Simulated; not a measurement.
# LuBi2O3Br2, r2SCAN: a self-consistent calculation at fixed positions

Program: an electronic-structure code (development build), plane waves with its own PAW datasets. The cell is a crystal's, with a point defect. It was generated, and needn't be a real material.

## Input

Lengths are in Å, energies in eV and positions fractional. Keys for the starting density, mixing and convergence are left out.

```yaml
crystal:
  lattice:
    - [4.088408, 0.018214, -0.040491]
    - [0.018214, 4.152417, -0.052735]
    - [-0.096146, -0.125219, 9.685856]
  atoms:
    - { symbol: Lu, position: [0.015349, 0.0054, 0.99501] }
    - { symbol: Bi, position: [0.478601, 0.553193, 0.737339] }
    - { symbol: Bi, position: [0.496717, 0.449364, 0.264953] }
    - { symbol: O, position: [0.481276, 0.99352, 0.862428] }
    - { symbol: O, position: [0.020242, 0.49316, 0.834407] }
    - { symbol: Br, position: [0.472561, 0.011186, 0.141458] }
    - { symbol: O, position: [0.010596, 0.53166, 0.156603] }
    - { symbol: Br, position: [0.046241, 0.039604, 0.506423] }
kpoints:
  mp_grid: { grid: [5, 4, 2], shift: [0.0, 0.0, 0.0] }
magnetization:
  spin_polarized: false
scf:
  occupations: { method: fermi_dirac }
  lower_state_search: "off"
hamiltonian:
  pseudopotentials: { kind: paw }
  xc: r2scan
total_charge: -1
basis:
  ecutwfc: 500
```

## Result

- Free energy: -46845.3626 eV per cell, -5855.6703 eV per atom (its zero depends on the PAW datasets)
- Energy extrapolated to zero smearing: -46845.3019 eV per cell
- Valence electrons: 88
- k-points at the start of the run: 22
- Spin: not polarised

Electrons near each atom are the smooth valence density's integral over a sphere (radii in Å: Lu 1.40, Bi 1.40, O 0.95, Br 1.40). The spheres may overlap, only waves up to 11 Å⁻¹ are summed, and the values aren't ionic charges.

| Atom | Electrons |
|---|---|
| Lu 1 | 23.02 |
| Bi 2 | 12.79 |
| Bi 3 | 13.28 |
| O 4 | 5.69 |
| O 5 | 5.68 |
| Br 6 | 7.03 |
| O 7 | 5.66 |
| Br 8 | 6.11 |

Long-wave Fourier components of the smooth valence density, as its integral over the cell times exp(-iG·r), in electrons:

| h k l | d, Å | Re | Im |
|---|---|---|---|
| 0 0 1 | 9.682 | 28.9 | 0.70 |
| 0 0 2 | 4.841 | -2.68 | 1.54 |
| 0 1 0 | 4.151 | 3.89 | -0.96 |
| 1 0 0 | 4.088 | 4.58 | -7.11 |
| 0 1 -1 | 3.851 | 22.9 | -0.61 |
| 1 0 -1 | 3.793 | 15.2 | -2.17 |
| 0 1 1 | 3.781 | 11.9 | 2.24 |
| 1 0 1 | 3.740 | 17.9 | -1.72 |
| 0 0 3 | 3.227 | 2.56 | 2.13 |
| 0 1 -2 | 3.192 | 37.6 | -4.09 |
| 1 0 -2 | 3.154 | 34.0 | 0.41 |
| 0 1 2 | 3.112 | 40.0 | 0.65 |
| 1 0 2 | 3.093 | 33.6 | -2.05 |
| 1 1 0 | 2.925 | 18.1 | -2.05 |

This state isn't known to be the ground state.
